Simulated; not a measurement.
# S5Ge2Zn2, r2SCAN: a self-consistent calculation at fixed positions

Program: an electronic-structure code (development build), plane waves with its own PAW datasets. The cell is a known structure type with other elements put in, then strained and with its atoms displaced. It was generated, and needn't be a real material.

## Input

Lengths are in Å, energies in eV and positions fractional. Keys for the starting density, mixing and convergence are left out.

```yaml
crystal:
  lattice:
    - [3.777774, -0.001939, 0.005612]
    - [-1.890566, 3.282377, -0.000487]
    - [-1.866963, 1.105501, 15.16784]
  atoms:
    - { symbol: S, position: [0.638088, 0.443488, 0.814754] }
    - { symbol: S, position: [0.372284, 0.454782, 0.414572] }
    - { symbol: S, position: [0.742781, 0.251744, 0.236839] }
    - { symbol: S, position: [0.059573, 0.91055, 0.024188] }
    - { symbol: S, position: [0.808328, 0.059878, 0.601613] }
    - { symbol: Ge, position: [0.104461, 0.931083, 0.318033] }
    - { symbol: Ge, position: [0.979174, 0.120642, 0.765376] }
    - { symbol: Zn, position: [0.702294, 0.314552, 0.071499] }
    - { symbol: Zn, position: [0.502912, 0.521885, 0.554512] }
kpoints:
  mp_grid: { grid: [6, 6, 2], shift: [0.0, 0.0, 0.0] }
magnetization:
  spin_polarized: false
scf:
  occupations: { method: fermi_dirac }
  lower_state_search: "off"
hamiltonian:
  pseudopotentials: { kind: paw }
  xc: r2scan
basis:
  ecutwfc: 500
```

## Result

- Free energy: -19788.0453 eV per cell, -2198.6717 eV per atom (its zero depends on the PAW datasets)
- Energy extrapolated to zero smearing: -19787.9848 eV per cell
- Valence electrons: 82
- k-points at the start of the run: 40
- Spin: not polarised

Electrons near each atom are the smooth valence density's integral over a sphere (radii in Å: S 1.32, Ge 1.40, Zn 1.40). The spheres may overlap, only waves up to 11 Å⁻¹ are summed, and the values aren't ionic charges.

| Atom | Electrons |
|---|---|
| S 1 | 5.41 |
| S 2 | 5.43 |
| S 3 | 5.32 |
| S 4 | 5.50 |
| S 5 | 5.66 |
| Ge 6 | 12.81 |
| Ge 7 | 13.03 |
| Zn 8 | 11.60 |
| Zn 9 | 11.90 |

Long-wave Fourier components of the smooth valence density, as its integral over the cell times exp(-iG·r), in electrons:

| h k l | d, Å | Re | Im |
|---|---|---|---|
| 0 0 1 | 15.170 | -5.93 | -0.88 |
| 0 0 2 | 7.585 | -5.13 | -2.58 |
| 0 0 3 | 5.057 | 5.54 | -8.73 |
| 0 0 4 | 3.792 | 9.42 | -36.3 |
| 0 1 0 | 3.273 | 3.89 | -13.8 |
| 1 -1 -1 | 3.267 | 1.84 | -19.2 |
| 1 0 0 | 3.265 | 6.30 | 8.60 |
| 0 1 1 | 3.248 | 8.97 | -10.4 |
| 1 -1 0 | 3.243 | 15.3 | -6.62 |
| 1 0 -1 | 3.238 | 11.8 | 9.13 |
| 0 1 -1 | 3.152 | -1.68 | -5.95 |
| 1 0 1 | 3.148 | 1.11 | 9.89 |
| 1 -1 -2 | 3.146 | -5.67 | -10.3 |
| 0 1 2 | 3.088 | -24.6 | 12.6 |

This state isn't known to be the ground state.
